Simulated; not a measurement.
# YSn3, PBEsol: a self-consistent calculation at fixed positions

Program: an electronic-structure code (development build), plane waves with its own PAW datasets. The cell is a known structure type with other elements put in, at an estimated volume, with no exact symmetry. It was generated, and needn't be a real material.

## Input

Lengths are in Å, energies in eV and positions fractional. Keys for the starting density, mixing and convergence are left out.

```yaml
crystal:
  lattice:
    - [4.66245466, -0.04873723, 0.0065938]
    - [-0.04873723, 4.69492151, 0.05124192]
    - [0.0065938, 0.05124192, 4.76749888]
  atoms:
    - { symbol: "Y", position: [0.942762, 0.91615, 0.990584] }
    - { symbol: Sn, position: [0.983716, 0.489619, 0.403781] }
    - { symbol: Sn, position: [0.410323, 0.911781, 0.492487] }
    - { symbol: Sn, position: [0.498528, 0.575208, 0.036359] }
kpoints:
  mp_grid: { grid: [4, 4, 4], shift: [0.0, 0.5, 0.0] }
magnetization:
  spin_polarized: false
scf:
  occupations: { method: fermi_dirac }
  lower_state_search: "off"
hamiltonian:
  pseudopotentials: { kind: paw }
  xc: pbesol
basis:
  ecutwfc: 420
```

## Result

- Free energy: -21644.0139 eV per cell, -5411.0035 eV per atom (its zero depends on the PAW datasets)
- Energy extrapolated to zero smearing: -21643.9716 eV per cell
- Valence electrons: 53
- k-points at the start of the run: 32
- Spin: not polarised

Electrons near each atom are the smooth valence density's integral over a sphere (radii in Å: Y 1.40, Sn 1.40). The spheres may overlap, only waves up to 11 Å⁻¹ are summed, and the values aren't ionic charges.

| Atom | Electrons |
|---|---|
| Y 1 | 9.07 |
| Sn 2 | 12.38 |
| Sn 3 | 12.35 |
| Sn 4 | 12.50 |

Long-wave Fourier components of the smooth valence density, as its integral over the cell times exp(-iG·r), in electrons:

| h k l | d, Å | Re | Im |
|---|---|---|---|
| 0 0 1 | 4.767 | -1.49 | -8.78 |
| 0 1 0 | 4.693 | -4.65 | 13.9 |
| 1 0 0 | 4.662 | -2.03 | -2.07 |
| 0 1 1 | 3.381 | -2.29 | 9.64 |
| 1 -1 0 | 3.342 | -4.11 | 2.66 |
| 1 0 1 | 3.338 | -2.83 | 3.60 |
| 1 0 -1 | 3.328 | -3.17 | 8.33 |
| 0 1 -1 | 3.309 | -3.65 | -3.91 |
| 1 1 0 | 3.273 | -1.15 | -8.77 |
| 1 -1 -1 | 2.754 | 24.2 | -0.49 |
| 1 1 1 | 2.720 | 16.6 | 11.0 |
| 1 -1 1 | 2.720 | 25.2 | 6.19 |
| 1 1 -1 | 2.677 | 20.2 | 4.91 |
| 0 0 2 | 2.383 | 18.3 | 4.18 |

This state isn't known to be the ground state.
